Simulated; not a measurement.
# NaCuO3, r2SCAN: a self-consistent calculation at fixed positions

Program: an electronic-structure code (development build), plane waves with its own PAW datasets. The cell is a known structure type with other elements put in, at an estimated volume. It was generated, and needn't be a real material.

## Input

Lengths are in Å, energies in eV and positions fractional. Keys for the starting density, mixing and convergence are left out.

```yaml
crystal:
  lattice:
    - [3.84301868, 0.0, 0.0]
    - [0.0, 3.84301868, 0.0]
    - [0.0, 0.0, 3.84301868]
  atoms:
    - { symbol: Na, position: [0.0, 0.0, 0.0] }
    - { symbol: Cu, position: [0.5, 0.5, 0.5] }
    - { symbol: O, position: [0.5, 0.5, 0.0] }
    - { symbol: O, position: [0.0, 0.5, 0.5] }
    - { symbol: O, position: [0.5, 0.0, 0.5] }
kpoints:
  mp_grid: { grid: [5, 5, 5], shift: [0.0, 0.0, 0.0] }
magnetization:
  spin_polarized: false
scf:
  occupations: { method: gaussian, width: 0.1072 }
  lower_state_search: "off"
hamiltonian:
  pseudopotentials: { kind: paw }
  xc: r2scan
basis:
  ecutwfc: 500
```

## Result

- Free energy: -9819.7667 eV per cell, -1963.9533 eV per atom (its zero depends on the PAW datasets)
- Energy extrapolated to zero smearing: -9819.7597 eV per cell
- Valence electrons: 46
- k-points at the start of the run: 10
- Spin: not polarised

Electrons near each atom are the smooth valence density's integral over a sphere (radii in Å: Na 1.40, Cu 1.40, O 0.95). The spheres may overlap, only waves up to 11 Å⁻¹ are summed, and the values aren't ionic charges.

| Atom | Electrons |
|---|---|
| Na 1 | 8.14 |
| Cu 2 | 19.60 |
| O 3 | 5.50 |
| O 4 | 5.50 |
| O 5 | 5.50 |

Long-wave Fourier components of the smooth valence density, as its integral over the cell times exp(-iG·r), in electrons:

| h k l | d, Å | Re | Im |
|---|---|---|---|
| 0 0 1 | 3.843 | -13.4 | 0.00 |
| 0 1 0 | 3.843 | -13.4 | 0.00 |
| 1 0 0 | 3.843 | -13.4 | 0.00 |
| 0 1 1 | 2.717 | 15.9 | 0.00 |
| 0 1 -1 | 2.717 | 15.9 | 0.00 |
| 1 0 1 | 2.717 | 15.9 | 0.00 |
| 1 0 -1 | 2.717 | 15.9 | 0.00 |
| 1 1 0 | 2.717 | 15.9 | 0.00 |
| 1 -1 0 | 2.717 | 15.9 | 0.00 |
| 1 1 1 | 2.219 | 3.65 | 0.00 |
| 1 1 -1 | 2.219 | 3.65 | 0.00 |
| 1 -1 1 | 2.219 | 3.65 | 0.00 |
| 1 -1 -1 | 2.219 | 3.65 | 0.00 |
| 0 0 2 | 1.921 | 24.5 | 0.00 |

This state isn't known to be the ground state.
